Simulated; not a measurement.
# Se2Cd4Cl4O6, r2SCAN: a self-consistent calculation at fixed positions

Program: an electronic-structure code (development build), plane waves with its own PAW datasets. The cell is a known structure type with other elements put in, at an estimated volume, with no exact symmetry. It was generated, and needn't be a real material.

## Input

Lengths are in Å, energies in eV and positions fractional. Keys for the starting density, mixing and convergence are left out.

```yaml
crystal:
  lattice:
    - [6.49862898, -0.23464159, 0.11491271]
    - [0.60894016, 6.26350637, 0.00371184]
    - [2.98129891, 2.4362537, 6.83561675]
  atoms:
    - { symbol: Se, position: [0.229394, 0.23753, 0.759602] }
    - { symbol: Se, position: [0.767754, 0.758649, 0.241746] }
    - { symbol: Cd, position: [0.721803, 0.564951, 0.728818] }
    - { symbol: Cd, position: [0.279738, 0.441328, 0.264704] }
    - { symbol: Cd, position: [0.273959, 0.817494, 0.537873] }
    - { symbol: Cd, position: [0.72721, 0.172898, 0.462566] }
    - { symbol: Cl, position: [0.140874, 0.07673, 0.244381] }
    - { symbol: Cl, position: [0.850461, 0.928491, 0.755882] }
    - { symbol: Cl, position: [0.691257, 0.302668, 0.08863] }
    - { symbol: Cl, position: [0.297751, 0.699369, 0.919322] }
    - { symbol: O, position: [0.514483, 0.341118, 0.695466] }
    - { symbol: O, position: [0.484961, 0.660977, 0.295816] }
    - { symbol: O, position: [0.330051, 0.168323, 0.535145] }
    - { symbol: O, position: [0.658756, 0.831706, 0.467381] }
    - { symbol: O, position: [0.096152, 0.507684, 0.651158] }
    - { symbol: O, position: [0.906187, 0.497844, 0.357281] }
kpoints:
  mp_grid: { grid: [3, 3, 3], shift: [0.0, 0.0, 0.0] }
magnetization:
  spin_polarized: false
scf:
  occupations: { method: fermi_dirac, width: 0.0611 }
  lower_state_search: "off"
hamiltonian:
  pseudopotentials: { kind: paw }
  xc: r2scan
basis:
  ecutwfc: 500
```

## Result

- Free energy: -51776.3173 eV per cell, -3236.0198 eV per atom (its zero depends on the PAW datasets)
- Energy extrapolated to zero smearing: -51776.3173 eV per cell
- Valence electrons: 176
- k-points at the start of the run: 14
- Spin: not polarised

Electrons near each atom are the smooth valence density's integral over a sphere (radii in Å: Se 1.40, Cd 1.40, Cl 1.28, O 0.95). The spheres may overlap, only waves up to 11 Å⁻¹ are summed, and the values aren't ionic charges.

| Atom | Electrons |
|---|---|
| Se 1 | 15.46 |
| Se 2 | 15.43 |
| Cd 3 | 18.61 |
| Cd 4 | 18.66 |
| Cd 5 | 18.73 |
| Cd 6 | 18.68 |
| Cl 7 | 6.25 |
| Cl 8 | 6.25 |
| Cl 9 | 6.24 |
| Cl 10 | 6.24 |
| O 11 | 5.67 |
| O 12 | 5.69 |
| O 13 | 5.69 |
| O 14 | 5.70 |
| O 15 | 5.65 |
| O 16 | 5.63 |

Long-wave Fourier components of the smooth valence density, as its integral over the cell times exp(-iG·r), in electrons:

| h k l | d, Å | Re | Im |
|---|---|---|---|
| 0 0 1 | 6.785 | -48.2 | -0.13 |
| 1 0 0 | 5.985 | -12.5 | -0.15 |
| 0 1 0 | 5.883 | -20.3 | 1.21 |
| 1 0 1 | 5.721 | 10.0 | -0.37 |
| 0 1 1 | 5.500 | -3.79 | -0.10 |
| 1 1 1 | 4.631 | 13.4 | -0.67 |
| 1 -1 0 | 4.382 | 14.2 | 1.44 |
| 1 1 0 | 4.031 | -5.51 | 0.46 |
| 0 1 -1 | 3.830 | -16.1 | -0.98 |
| 1 0 -1 | 3.814 | 2.25 | -1.43 |
| 1 -1 1 | 3.720 | 45.9 | -0.38 |
| 1 1 2 | 3.648 | 37.8 | -0.30 |
| 1 -1 -1 | 3.643 | -5.05 | -0.47 |
| 1 0 2 | 3.612 | -12.9 | 1.07 |

This state isn't known to be the ground state.
